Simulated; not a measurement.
# CaSnB2O6, r2SCAN: a self-consistent calculation at fixed positions

Program: an electronic-structure code (development build), plane waves with its own PAW datasets. The cell is a slab in vacuum. It was generated, and needn't be a real material.

## Input

Lengths are in Å, energies in eV and positions fractional. Keys for the starting density, mixing and convergence are left out.

```yaml
crystal:
  lattice:
    - [4.712117, 0.0, 0.0]
    - [2.357837, -4.081166, 0.0]
    - [0.0, 0.0, 20.63301209]
  atoms:
    - { symbol: Ca, position: [0.789799, 0.694835, 0.58803882] }
    - { symbol: Sn, position: [0.399987, 0.361513, 0.47101759] }
    - { symbol: B, position: [0.041359, 0.052418, 0.52730882] }
    - { symbol: B, position: [0.721612, 0.724355, 0.41196118] }
    - { symbol: O, position: [0.748622, 0.288974, 0.54049618] }
    - { symbol: O, position: [0.272632, 0.119538, 0.52941647] }
    - { symbol: O, position: [0.114455, 0.760971, 0.52561804] }
    - { symbol: O, position: [0.014539, 0.44051, 0.41320993] }
    - { symbol: O, position: [0.383166, 0.692319, 0.41675848] }
    - { symbol: O, position: [0.703463, 0.033504, 0.41579214] }
kpoints:
  mp_grid: { grid: [5, 5, 1], shift: [0.0, 0.0, 0.0] }
magnetization:
  spin_polarized: false
scf:
  occupations: { method: fermi_dirac }
  lower_state_search: "off"
hamiltonian:
  pseudopotentials: { kind: paw }
  xc: r2scan
efield:
  axis: 3
  dipole_correction: true
basis:
  ecutwfc: 500
```

## Result

- Free energy: -11587.5144 eV per cell, -1158.7514 eV per atom (its zero depends on the PAW datasets)
- Energy extrapolated to zero smearing: -11587.4525 eV per cell
- Valence electrons: 66
- k-points at the start of the run: 13
- Spin: not polarised

Electrons near each atom are the smooth valence density's integral over a sphere (radii in Å: Ca 1.40, Sn 1.40, B 1.15, O 0.95). The spheres may overlap, only waves up to 11 Å⁻¹ are summed, and the values aren't ionic charges.

| Atom | Electrons |
|---|---|
| Ca 1 | 8.51 |
| Sn 2 | 13.31 |
| B 3 | 6.90 |
| B 4 | 4.35 |
| O 5 | 6.05 |
| O 6 | 6.09 |
| O 7 | 6.15 |
| O 8 | 5.87 |
| O 9 | 5.72 |
| O 10 | 5.90 |

Long-wave Fourier components of the smooth valence density, as its integral over the cell times exp(-iG·r), in electrons:

| h k l | d, Å | Re | Im |
|---|---|---|---|
| 0 0 1 | 20.633 | -60.2 | -4.08 |
| 0 0 2 | 10.316 | 45.0 | 6.71 |
| 0 0 3 | 6.878 | -25.3 | -6.65 |
| 0 0 4 | 5.158 | 6.75 | 3.59 |
| 0 0 5 | 4.127 | 6.42 | 1.46 |
| 1 1 0 | 4.082 | -2.19 | 8.25 |
| 0 1 0 | 4.081 | -6.01 | -1.65 |
| 1 0 0 | 4.080 | -1.92 | -0.42 |
| 1 1 1 | 4.004 | 3.96 | -9.13 |
| 1 1 -1 | 4.004 | -1.99 | -7.02 |
| 0 1 1 | 4.004 | 3.48 | 4.35 |
| 0 1 -1 | 4.004 | 7.08 | 1.10 |
| 1 0 1 | 4.003 | -0.84 | 4.86 |
| 1 0 -1 | 4.003 | 4.98 | -1.48 |

This state isn't known to be the ground state.
